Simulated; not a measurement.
# Si4Mn4Tb2, r2SCAN: a self-consistent calculation at fixed positions

Program: an electronic-structure code (development build), plane waves with its own PAW datasets. The cell is a slab in vacuum. It was generated, and needn't be a real material.

## Input

Lengths are in Å, energies in eV and positions fractional. Keys for the starting density, mixing and convergence are left out.

```yaml
crystal:
  lattice:
    - [3.849594, 0.0, 0.0]
    - [1.97274, 5.582772, 0.0]
    - [0.0, 0.0, 23.47841721]
  atoms:
    - { symbol: Si, position: [0.341961, 0.315646, 0.38872208] }
    - { symbol: Si, position: [0.155404, 0.610519, 0.53803599] }
    - { symbol: Si, position: [0.518506, 0.857284, 0.41899094] }
    - { symbol: Si, position: [0.407403, 0.150677, 0.58636977] }
    - { symbol: Mn, position: [0.114684, 0.675969, 0.44148126] }
    - { symbol: Mn, position: [0.055985, 0.908734, 0.5972262] }
    - { symbol: Mn, position: [0.697596, 0.563142, 0.36203463] }
    - { symbol: Mn, position: [0.572298, 0.771646, 0.52215866] }
    - { symbol: Tb, position: [0.895731, 0.209889, 0.47999306] }
    - { symbol: Tb, position: [0.786767, 0.511848, 0.63796537] }
kpoints:
  mp_grid: { grid: [5, 3, 1], shift: [0.0, 0.0, 0.0] }
magnetization:
  spin_polarized: false
scf:
  occupations: { method: fermi_dirac, width: 0.0754 }
hamiltonian:
  pseudopotentials: { kind: paw }
  xc: r2scan
efield:
  axis: 3
  dipole_correction: true
basis:
  ecutwfc: 500
```

## Result

- Free energy: -38070.1810 eV per cell, -3807.0181 eV per atom (its zero depends on the PAW datasets)
- Energy extrapolated to zero smearing: -38070.0057 eV per cell
- Valence electrons: 114
- k-points at the start of the run: 8
- Spin: not polarised

Electrons near each atom are the smooth valence density's integral over a sphere (radii in Å: Si 1.40, Mn 1.40, Tb 1.40). The spheres may overlap, only waves up to 11 Å⁻¹ are summed, and the values aren't ionic charges.

| Atom | Electrons |
|---|---|
| Si 1 | 3.41 |
| Si 2 | 4.21 |
| Si 3 | 3.97 |
| Si 4 | 3.48 |
| Mn 5 | 15.03 |
| Mn 6 | 14.78 |
| Mn 7 | 14.54 |
| Mn 8 | 15.05 |
| Tb 9 | 16.78 |
| Tb 10 | 16.78 |

Long-wave Fourier components of the smooth valence density, as its integral over the cell times exp(-iG·r), in electrons:

| h k l | d, Å | Re | Im |
|---|---|---|---|
| 0 0 1 | 23.478 | -94.9 | 4.37 |
| 0 0 2 | 11.739 | 49.9 | -5.18 |
| 0 0 3 | 7.826 | -5.66 | 1.41 |
| 0 0 4 | 5.870 | -15.6 | 5.09 |
| 0 1 0 | 5.583 | -16.8 | 22.5 |
| 0 1 1 | 5.431 | 8.29 | -12.8 |
| 0 1 -1 | 5.431 | 9.38 | -24.6 |
| 0 1 2 | 5.042 | 10.4 | -1.22 |
| 0 1 -2 | 5.042 | 6.76 | 19.9 |
| 0 0 5 | 4.696 | 10.4 | -11.2 |
| 0 1 3 | 4.545 | -25.2 | 13.7 |
| 0 1 -3 | 4.545 | -17.2 | -11.5 |
| 0 1 4 | 4.045 | 25.1 | -19.2 |
| 0 1 -4 | 4.045 | 12.4 | 2.64 |

This state isn't known to be the ground state.
